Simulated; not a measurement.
# CH4, BLYP: a self-consistent calculation at fixed positions

Program: an electronic-structure code (development build), plane waves with its own PAW datasets. The system is an isolated atom, molecule or cluster in a periodic box.

## Input

Lengths are in Å, energies in eV and positions fractional. Keys for the starting density, mixing and convergence are left out.

```yaml
crystal:
  lattice:
    - [12.252157, 0.0, 0.0]
    - [0.0, 11.985836, 0.0]
    - [0.0, 0.0, 12.236116]
  atoms:
    - { symbol: C, position: [0.499598826, 0.500935735, 0.490320016] }
    - { symbol: H, position: [0.438807128, 0.46008001, 0.473626139] }
    - { symbol: H, position: [0.475503446, 0.550437121, 0.560617614] }
    - { symbol: H, position: [0.535566537, 0.551442716, 0.439382386] }
    - { symbol: H, position: [0.561192872, 0.448557284, 0.519090686] }
kpoints:
  mp_grid: { grid: [1, 1, 1], shift: [0.0, 0.0, 0.0] }
magnetization:
  spin_polarized: false
scf:
  occupations: { method: fermi_dirac }
  lower_state_search: "off"
hamiltonian:
  pseudopotentials: { kind: paw }
  xc: blyp
basis:
  ecutwfc: 420
```

## Result

- Free energy: -315.5694 eV per cell, -63.1139 eV per atom (its zero depends on the PAW datasets)
- Energy extrapolated to zero smearing: -315.5694 eV per cell
- Valence electrons: 8
- k-points at the start of the run: 1
- Spin: not polarised

Electrons near each atom are the smooth valence density's integral over a sphere (radii in Å: C 1.06, H 0.66). The spheres may overlap, only waves up to 11 Å⁻¹ are summed, and the values aren't ionic charges.

| Atom | Electrons |
|---|---|
| C 1 | 4.98 |
| H 2 | 1.13 |
| H 3 | 0.88 |
| H 4 | 1.03 |
| H 5 | 0.94 |

Long-wave Fourier components of the smooth valence density, as its integral over the cell times exp(-iG·r), in electrons:

| h k l | d, Å | Re | Im |
|---|---|---|---|
| 1 0 0 | 12.252 | -7.61 | 0.05 |
| 0 0 1 | 12.236 | -7.61 | -0.28 |
| 0 1 0 | 11.986 | -7.59 | 0.09 |
| 1 0 1 | 8.658 | 7.26 | 0.22 |
| 1 0 -1 | 8.658 | 7.21 | -0.32 |
| 1 1 0 | 8.568 | 7.23 | -0.15 |
| 1 -1 0 | 8.568 | 7.21 | 0.06 |
| 0 1 1 | 8.562 | 7.22 | 0.23 |
| 0 1 -1 | 8.562 | 7.23 | -0.32 |
| 1 1 1 | 7.018 | -6.90 | -0.09 |
| 1 1 -1 | 7.018 | -6.87 | 0.31 |
| 1 -1 1 | 7.018 | -6.88 | -0.35 |
| 1 -1 -1 | 7.018 | -6.83 | 0.29 |
| 2 0 0 | 6.126 | 6.54 | -0.09 |

This state isn't known to be the ground state.
